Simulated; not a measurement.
# O8C2, LDA: a self-consistent calculation at fixed positions

Program: an electronic-structure code (development build), plane waves with its own PAW datasets. The cell is disordered. It was generated, and needn't be a real material.

## Input

Lengths are in Å, energies in eV and positions fractional. Keys for the starting density, mixing and convergence are left out.

```yaml
crystal:
  lattice:
    - [5.024686, 0.421128, 0.545512]
    - [-0.412302, 4.795306, 0.047542]
    - [-0.251471, -0.814793, 3.673357]
  atoms:
    - { symbol: O, position: [0.308025, 0.694342, 0.575357] }
    - { symbol: O, position: [0.406468, 0.523559, 0.022007] }
    - { symbol: C, position: [0.008021, 0.492465, 0.84297] }
    - { symbol: C, position: [0.680121, 0.47985, 0.4394] }
    - { symbol: O, position: [0.943054, 0.912238, 0.532487] }
    - { symbol: O, position: [0.698655, 0.797919, 0.93254] }
    - { symbol: O, position: [0.131613, 0.326564, 0.298401] }
    - { symbol: O, position: [0.296719, 0.130456, 0.73667] }
    - { symbol: O, position: [0.328255, 0.946873, 0.189009] }
    - { symbol: O, position: [0.68974, 0.215239, 0.902997] }
kpoints:
  mp_grid: { grid: [4, 4, 5], shift: [0.5, 0.5, 0.5] }
magnetization:
  spin_polarized: false
scf:
  occupations: { method: fermi_dirac }
  lower_state_search: "off"
hamiltonian:
  pseudopotentials: { kind: paw }
  xc: lda
basis:
  ecutwfc: 420
```

## Result

- Free energy: -4880.5517 eV per cell, -488.0552 eV per atom (its zero depends on the PAW datasets)
- Energy extrapolated to zero smearing: -4880.4137 eV per cell
- Valence electrons: 56
- k-points at the start of the run: 40
- Spin: not polarised

Electrons near each atom are the smooth valence density's integral over a sphere (radii in Å: O 0.95, C 1.06). The spheres may overlap, only waves up to 11 Å⁻¹ are summed, and the values aren't ionic charges.

| Atom | Electrons |
|---|---|
| O 1 | 5.18 |
| O 2 | 5.20 |
| C 3 | 2.89 |
| C 4 | 2.83 |
| O 5 | 5.12 |
| O 6 | 5.17 |
| O 7 | 5.19 |
| O 8 | 5.14 |
| O 9 | 5.12 |
| O 10 | 5.18 |

Long-wave Fourier components of the smooth valence density, as its integral over the cell times exp(-iG·r), in electrons:

| h k l | d, Å | Re | Im |
|---|---|---|---|
| 1 0 0 | 5.071 | -3.57 | -6.99 |
| 0 1 0 | 4.716 | 0.43 | 1.03 |
| 0 0 1 | 3.694 | 3.03 | 4.04 |
| 1 1 0 | 3.459 | 0.41 | -1.65 |
| 1 -1 0 | 3.448 | 2.47 | 2.42 |
| 0 1 -1 | 3.240 | -1.19 | -4.60 |
| 1 0 1 | 3.016 | -12.4 | 3.75 |
| 1 0 -1 | 2.956 | -3.71 | 5.71 |
| 1 -1 1 | 2.750 | 0.84 | 2.24 |
| 1 1 -1 | 2.710 | 1.08 | -0.18 |
| 0 1 1 | 2.661 | -2.43 | -0.81 |
| 2 0 0 | 2.535 | -8.95 | 3.56 |
| 1 1 1 | 2.373 | -7.50 | 1.53 |
| 0 2 0 | 2.358 | -0.58 | 2.35 |

This state isn't known to be the ground state.
